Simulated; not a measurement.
# Li4Ga4S8, r2SCAN: a self-consistent calculation at fixed positions

Program: an electronic-structure code (development build), plane waves with its own PAW datasets. The cell is a slab in vacuum. It was generated, and needn't be a real material.

## Input

Lengths are in Å, energies in eV and positions fractional. Keys for the starting density, mixing and convergence are left out.

```yaml
crystal:
  lattice:
    - [10.164729, 0.0, 0.0]
    - [0.070618, -6.485705, 0.0]
    - [0.0, 0.0, 16.253242]
  atoms:
    - { symbol: Li, position: [0.114238, 0.396549, 0.033782] }
    - { symbol: Li, position: [0.736647, 0.562379, 0.092533] }
    - { symbol: Li, position: [0.616379, 0.070579, 0.034267] }
    - { symbol: Li, position: [0.225647, 0.915819, 0.088648] }
    - { symbol: Ga, position: [0.92156, 0.085667, 0.160539] }
    - { symbol: Ga, position: [0.586007, 0.926941, 0.240852] }
    - { symbol: Ga, position: [0.421345, 0.40674, 0.163943] }
    - { symbol: Ga, position: [0.063674, 0.597346, 0.24961] }
    - { symbol: S, position: [0.468617, 0.128413, 0.135658] }
    - { symbol: S, position: [0.113732, 0.939102, 0.213881] }
    - { symbol: S, position: [0.962899, 0.426054, 0.134323] }
    - { symbol: S, position: [0.590154, 0.597195, 0.198137] }
    - { symbol: S, position: [0.79032, 0.086351, 0.279724] }
    - { symbol: S, position: [0.814845, 0.941875, 0.065527] }
    - { symbol: S, position: [0.267235, 0.441467, 0.294673] }
    - { symbol: S, position: [0.321105, 0.554278, 0.05855] }
kpoints:
  mp_grid: { grid: [2, 3, 1], shift: [0.5, 0.0, 0.0] }
magnetization:
  spin_polarized: false
scf:
  occupations: { method: fermi_dirac }
  lower_state_search: "off"
hamiltonian:
  pseudopotentials: { kind: paw }
  xc: r2scan
basis:
  ecutwfc: 500
```

## Result

- Free energy: -23237.2354 eV per cell, -1452.3272 eV per atom (its zero depends on the PAW datasets)
- Energy extrapolated to zero smearing: -23237.2275 eV per cell
- Valence electrons: 112
- k-points at the start of the run: 3
- Spin: not polarised

Electrons near each atom are the smooth valence density's integral over a sphere (radii in Å: Li 1.40, Ga 1.40, S 1.32). The spheres may overlap, only waves up to 11 Å⁻¹ are summed, and the values aren't ionic charges.

| Atom | Electrons |
|---|---|
| Li 1 | 2.70 |
| Li 2 | 2.64 |
| Li 3 | 2.81 |
| Li 4 | 2.53 |
| Ga 5 | 12.43 |
| Ga 6 | 11.84 |
| Ga 7 | 12.78 |
| Ga 8 | 11.78 |
| S 9 | 5.69 |
| S 10 | 5.31 |
| S 11 | 5.40 |
| S 12 | 5.45 |
| S 13 | 5.22 |
| S 14 | 5.47 |
| S 15 | 5.13 |
| S 16 | 5.37 |

Long-wave Fourier components of the smooth valence density, as its integral over the cell times exp(-iG·r), in electrons:

| h k l | d, Å | Re | Im |
|---|---|---|---|
| 0 0 1 | 16.253 | 43.5 | -87.6 |
| 1 0 0 | 10.164 | 1.09 | 0.97 |
| 1 0 1 | 8.618 | 0.04 | 0.08 |
| 1 0 -1 | 8.618 | -2.17 | 2.48 |
| 0 0 2 | 8.127 | -40.5 | -49.5 |
| 0 1 0 | 6.486 | 0.26 | -2.87 |
| 1 0 2 | 6.347 | 1.24 | 0.85 |
| 1 0 -2 | 6.347 | -3.81 | -2.83 |
| 0 1 1 | 6.024 | -0.64 | -5.45 |
| 0 1 -1 | 6.024 | 1.41 | -4.03 |
| 1 1 0 | 5.495 | 1.99 | 28.5 |
| 1 -1 0 | 5.441 | 2.23 | 24.9 |
| 0 0 3 | 5.418 | -26.6 | 11.8 |
| 1 1 1 | 5.205 | 26.7 | 7.03 |

This state isn't known to be the ground state.
